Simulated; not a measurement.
# N4S4Sr2C4, a composed functional: a self-consistent calculation at fixed positions

Program: an electronic-structure code (development build), plane waves with its own PAW datasets. The cell is strained, with displaced atoms. It was generated, and needn't be a real material.

## Input

Lengths are in Å, energies in eV and positions fractional. Keys for the starting density, mixing and convergence are left out.

```yaml
crystal:
  lattice:
    - [4.920145, 3.305143, -0.014879]
    - [4.910508, -3.290816, -0.00982]
    - [0.2046, 0.006522, -8.115241]
  atoms:
    - { symbol: "N", position: [0.71508, 0.159183, 0.448456] }
    - { symbol: "N", position: [0.83455, 0.28396, 0.044229] }
    - { symbol: "N", position: [0.264084, 0.834403, 0.54894] }
    - { symbol: "N", position: [0.148741, 0.738522, 0.940797] }
    - { symbol: S, position: [0.24993, 0.350409, 0.327677] }
    - { symbol: S, position: [0.660974, 0.746818, 0.175779] }
    - { symbol: S, position: [0.765026, 0.640085, 0.67533] }
    - { symbol: S, position: [0.346027, 0.245084, 0.82255] }
    - { symbol: Sr, position: [0.106343, 0.88882, 0.254433] }
    - { symbol: Sr, position: [0.909043, 0.088701, 0.759612] }
    - { symbol: C, position: [0.511031, 0.235576, 0.398092] }
    - { symbol: C, position: [0.752297, 0.479559, 0.098332] }
    - { symbol: C, position: [0.490631, 0.757017, 0.608356] }
    - { symbol: C, position: [0.238776, 0.519482, 0.893067] }
kpoints:
  mp_grid: { grid: [4, 4, 3], shift: [0.5, 0.5, 0.5] }
magnetization:
  spin_polarized: false
scf:
  occupations: { method: cold, width: 0.2166 }
  lower_state_search: "off"
hamiltonian:
  pseudopotentials: { kind: paw }
  xc: { exchange: r2scan, correlation: pbe }
basis:
  ecutwfc: 500
```

## Result

- Free energy: -13285.5370 eV per cell, -948.9669 eV per atom (its zero depends on the PAW datasets)
- Energy extrapolated to zero smearing: -13285.5370 eV per cell
- Valence electrons: 80
- k-points at the start of the run: 24
- Spin: not polarised

Electrons near each atom are the smooth valence density's integral over a sphere (radii in Å: N 1.02, S 1.32, Sr 1.40, C 1.06). The spheres may overlap, only waves up to 11 Å⁻¹ are summed, and the values aren't ionic charges.

| Atom | Electrons |
|---|---|
| N 1 | 5.31 |
| N 2 | 5.41 |
| N 3 | 5.02 |
| N 4 | 5.19 |
| S 5 | 5.88 |
| S 6 | 5.78 |
| S 7 | 5.72 |
| S 8 | 5.73 |
| Sr 9 | 7.97 |
| Sr 10 | 8.01 |
| C 11 | 4.89 |
| C 12 | 4.93 |
| C 13 | 4.30 |
| C 14 | 4.53 |

Long-wave Fourier components of the smooth valence density, as the integral over the cell of the density times exp(-iG·r), in electrons:

| h k l | d, Å | Re | Im |
|---|---|---|---|
| 0 0 1 | 8.115 | 0.12 | 0.66 |
| 1 0 0 | 5.484 | 4.72 | -0.27 |
| 0 1 0 | 5.469 | 3.71 | 0.84 |
| 1 1 0 | 4.913 | 13.2 | 0.89 |
| 1 0 1 | 4.579 | 8.40 | 2.19 |
| 0 1 1 | 4.565 | -7.47 | 0.19 |
| 1 0 -1 | 4.509 | 8.69 | -0.10 |
| 0 1 -1 | 4.506 | -8.19 | -0.67 |
| 1 1 1 | 4.256 | 0.75 | -0.70 |
| 1 1 -1 | 4.152 | 0.22 | -1.32 |
| 0 0 2 | 4.057 | -4.93 | 1.91 |
| 1 -1 0 | 3.298 | -1.69 | -2.11 |
| 1 0 2 | 3.288 | 7.22 | 1.86 |
| 0 1 2 | 3.281 | 7.15 | 0.27 |

This state isn't known to be the ground state.
